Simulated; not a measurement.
# CsCuN3O6, PBE: a self-consistent calculation at fixed positions

Program: an electronic-structure code (development build), plane waves with its own PAW datasets. The cell is a known structure type with other elements put in, at an estimated volume. It was generated, and needn't be a real material.

## Input

Lengths are in Å, energies in eV and positions fractional. Keys for the starting density, mixing and convergence are left out.

```yaml
crystal:
  lattice:
    - [5.185449, 0.0, 0.0]
    - [0.0, 5.185449, 0.0]
    - [0.0, 0.0, 5.185449]
  atoms:
    - { symbol: Cs, position: [0.0, 0.0, 0.0] }
    - { symbol: Cu, position: [0.5, 0.5, 0.5], spin: 1.0 }
    - { symbol: "N", position: [0.0, 0.5, 0.5] }
    - { symbol: "N", position: [0.5, 0.0, 0.5] }
    - { symbol: "N", position: [0.5, 0.5, 0.0] }
    - { symbol: O, position: [0.0, 0.24, 0.5] }
    - { symbol: O, position: [0.0, 0.76, 0.5] }
    - { symbol: O, position: [0.5, 0.0, 0.24] }
    - { symbol: O, position: [0.5, 0.0, 0.76] }
    - { symbol: O, position: [0.24, 0.5, 0.0] }
    - { symbol: O, position: [0.76, 0.5, 0.0] }
kpoints:
  mp_grid: { grid: [4, 4, 4], shift: [0.5, 0.5, 0.5] }
magnetization:
  spin_polarized: true
scf:
  occupations: { method: fermi_dirac }
hamiltonian:
  pseudopotentials: { kind: paw }
  xc: pbe
basis:
  ecutwfc: 420
```

## Result

- Free energy: -16829.5649 eV per cell, -1529.9604 eV per atom (its zero depends on the PAW datasets)
- Energy extrapolated to zero smearing: -16829.4357 eV per cell
- Valence electrons: 79
- k-points at the start of the run: 32 (the crystal's symmetry wasn't imposed)
- Spin: collinear
- Total spin moment of the cell: about 4.5 μB

Electrons near each atom are the smooth valence density's integral over a sphere (radii in Å: Cs 1.40, Cu 1.40, N 1.02, O 0.95). The spheres may overlap, only waves up to 11 Å⁻¹ are summed, and the values aren't ionic charges. The spin moments are the program's own, from other spheres that don't overlap.

| Atom | Electrons | Spin moment, μB |
|---|---|---|
| Cs 1 | 6.78 | 0.01 |
| Cu 2 | 17.91 | 0.10 |
| N 3 | 5.33 | 0.43 |
| N 4 | 5.33 | 0.43 |
| N 5 | 5.33 | 0.43 |
| O 6 | 5.66 | 0.23 |
| O 7 | 5.66 | 0.23 |
| O 8 | 5.66 | 0.23 |
| O 9 | 5.66 | 0.23 |
| O 10 | 5.66 | 0.23 |
| O 11 | 5.66 | 0.23 |

Long-wave Fourier components of the smooth valence density, as its integral over the cell times exp(-iG·r), in electrons:

| h k l | d, Å | Re | Im |
|---|---|---|---|
| 0 0 1 | 5.185 | -14.5 | 0.00 |
| 0 1 0 | 5.185 | -14.5 | 0.00 |
| 1 0 0 | 5.185 | -14.5 | 0.00 |
| 0 1 1 | 3.667 | 6.73 | 0.00 |
| 0 1 -1 | 3.667 | 6.73 | 0.00 |
| 1 0 1 | 3.667 | 6.73 | 0.00 |
| 1 0 -1 | 3.667 | 6.73 | 0.00 |
| 1 1 0 | 3.667 | 6.73 | 0.00 |
| 1 -1 0 | 3.667 | 6.73 | 0.00 |
| 1 1 1 | 2.994 | -3.94 | 0.00 |
| 1 1 -1 | 2.994 | -3.94 | 0.00 |
| 1 -1 1 | 2.994 | -3.94 | 0.00 |
| 1 -1 -1 | 2.994 | -3.94 | 0.00 |
| 0 0 2 | 2.593 | 31.3 | 0.00 |

This state isn't known to be the ground state.
